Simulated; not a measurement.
# Pd3Cm, PBE: a self-consistent calculation at fixed positions

Program: an electronic-structure code (development build), plane waves with its own PAW datasets. The cell matches entry 1524326 of the Crystallography Open Database, at 1.042 times its volume per atom.

## Input

Lengths are in Å, energies in eV and positions fractional. Keys for the starting density, mixing and convergence are left out.

```yaml
crystal:
  lattice:
    - [4.204781, 0.0, 0.0]
    - [0.0, 4.204781, 0.0]
    - [0.0, 0.0, 4.204781]
  atoms:
    - { symbol: Pd, position: [0.0, 0.5, 0.5] }
    - { symbol: Pd, position: [0.5, 0.0, 0.5] }
    - { symbol: Pd, position: [0.5, 0.5, 0.0] }
    - { symbol: Cm, position: [0.0, 0.0, 0.0] }
kpoints:
  mp_grid: { grid: [4, 4, 4], shift: [0.5, 0.5, 0.5] }
magnetization:
  spin_polarized: false
scf:
  occupations: { method: fermi_dirac }
  lower_state_search: "off"
hamiltonian:
  pseudopotentials: { kind: paw }
  xc: pbe
basis:
  ecutwfc: 420
```

## Result

- Free energy: -37111.0872 eV per cell, -9277.7718 eV per atom (its zero depends on the PAW datasets)
- Energy extrapolated to zero smearing: -37110.6903 eV per cell
- Valence electrons: 72
- k-points at the start of the run: 4
- Spin: not polarised

Electrons near each atom are the smooth valence density's integral over a sphere (radii in Å: Pd 1.40, Cm 1.40). The spheres may overlap, only waves up to 11 Å⁻¹ are summed, and the values aren't ionic charges.

| Atom | Electrons |
|---|---|
| Pd 1 | 17.23 |
| Pd 2 | 17.23 |
| Pd 3 | 17.23 |
| Cm 4 | 15.55 |

Long-wave Fourier components of the smooth valence density, as its integral over the cell times exp(-iG·r), in electrons:

| h k l | d, Å | Re | Im |
|---|---|---|---|
| 0 0 1 | 4.205 | -1.67 | 0.00 |
| 0 1 0 | 4.205 | -1.67 | 0.00 |
| 1 0 0 | 4.205 | -1.67 | 0.00 |
| 0 1 1 | 2.973 | -2.06 | 0.00 |
| 0 1 -1 | 2.973 | -2.06 | 0.00 |
| 1 0 1 | 2.973 | -2.06 | 0.00 |
| 1 0 -1 | 2.973 | -2.06 | 0.00 |
| 1 1 0 | 2.973 | -2.06 | 0.00 |
| 1 -1 0 | 2.973 | -2.06 | 0.00 |
| 1 1 1 | 2.428 | 35.9 | 0.00 |
| 1 1 -1 | 2.428 | 35.9 | 0.00 |
| 1 -1 1 | 2.428 | 35.9 | 0.00 |
| 1 -1 -1 | 2.428 | 35.9 | 0.00 |
| 0 0 2 | 2.102 | 29.8 | 0.00 |

This state isn't known to be the ground state.
